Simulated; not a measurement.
# Hf2Br8, a composed functional: a self-consistent calculation at fixed positions

Program: an electronic-structure code (development build), plane waves with its own PAW datasets. The cell is a known structure type with other elements put in, then strained and with its atoms displaced. It was generated, and needn't be a real material.

## Input

Lengths are in Å, energies in eV and positions fractional. Keys for the starting density, mixing and convergence are left out.

```yaml
crystal:
  lattice:
    - [6.671841, -0.009439, 0.036726]
    - [-0.011006, 8.003472, -0.024722]
    - [-2.099917, -0.016621, 6.110293]
  atoms:
    - { symbol: Hf, position: [0.492585, 0.33289, 0.236816] }
    - { symbol: Hf, position: [0.472542, 0.65899, 0.746316] }
    - { symbol: Br, position: [0.273596, 0.6071, 0.008236] }
    - { symbol: Br, position: [0.714428, 0.593645, 0.486416] }
    - { symbol: Br, position: [0.72706, 0.399439, 0.005419] }
    - { symbol: Br, position: [0.2855, 0.395014, 0.495467] }
    - { symbol: Br, position: [0.246922, 0.134513, 0.028207] }
    - { symbol: Br, position: [0.741971, 0.136211, 0.467004] }
    - { symbol: Br, position: [0.749203, 0.872999, 0.966201] }
    - { symbol: Br, position: [0.227073, 0.877862, 0.5213] }
kpoints:
  mp_grid: { grid: [3, 3, 3], shift: [0.5, 0.5, 0.5] }
magnetization:
  spin_polarized: false
scf:
  occupations: { method: gaussian, width: 0.0408 }
  lower_state_search: "off"
hamiltonian:
  pseudopotentials: { kind: paw }
  xc: { exchange: r2scan, correlation: pbe }
basis:
  ecutwfc: 500
```

## Result

- Free energy: -53817.2551 eV per cell, -5381.7255 eV per atom (its zero depends on the PAW datasets)
- Energy extrapolated to zero smearing: -53817.2551 eV per cell
- Valence electrons: 108
- k-points at the start of the run: 14
- Spin: not polarised

Electrons near each atom are the smooth valence density's integral over a sphere (radii in Å: Hf 1.40, Br 1.40). The spheres may overlap, only waves up to 11 Å⁻¹ are summed, and the values aren't ionic charges.

| Atom | Electrons |
|---|---|
| Hf 1 | 24.05 |
| Hf 2 | 23.78 |
| Br 3 | 6.23 |
| Br 4 | 6.18 |
| Br 5 | 6.20 |
| Br 6 | 6.25 |
| Br 7 | 6.23 |
| Br 8 | 6.19 |
| Br 9 | 6.12 |
| Br 10 | 6.13 |

Long-wave Fourier components of the smooth valence density, as its integral over the cell times exp(-iG·r), in electrons:

| h k l | d, Å | Re | Im |
|---|---|---|---|
| 0 1 0 | 8.003 | -27.8 | -1.35 |
| 1 0 0 | 6.322 | -49.5 | -4.82 |
| 0 0 1 | 6.122 | 1.28 | -1.31 |
| 1 0 -1 | 5.332 | -3.68 | -0.61 |
| 1 -1 0 | 4.972 | 23.2 | 0.50 |
| 1 1 0 | 4.949 | 28.0 | 3.57 |
| 0 1 -1 | 4.877 | 38.7 | -1.27 |
| 0 1 1 | 4.848 | -39.7 | -1.61 |
| 1 1 -1 | 4.440 | -36.5 | -2.61 |
| 1 -1 -1 | 4.434 | 39.5 | 2.29 |
| 0 2 0 | 4.002 | -14.8 | -0.68 |
| 1 0 1 | 3.828 | 1.54 | 0.56 |
| 1 -1 1 | 3.462 | -31.2 | -3.25 |
| 1 1 1 | 3.444 | 27.7 | 5.34 |

This state isn't known to be the ground state.
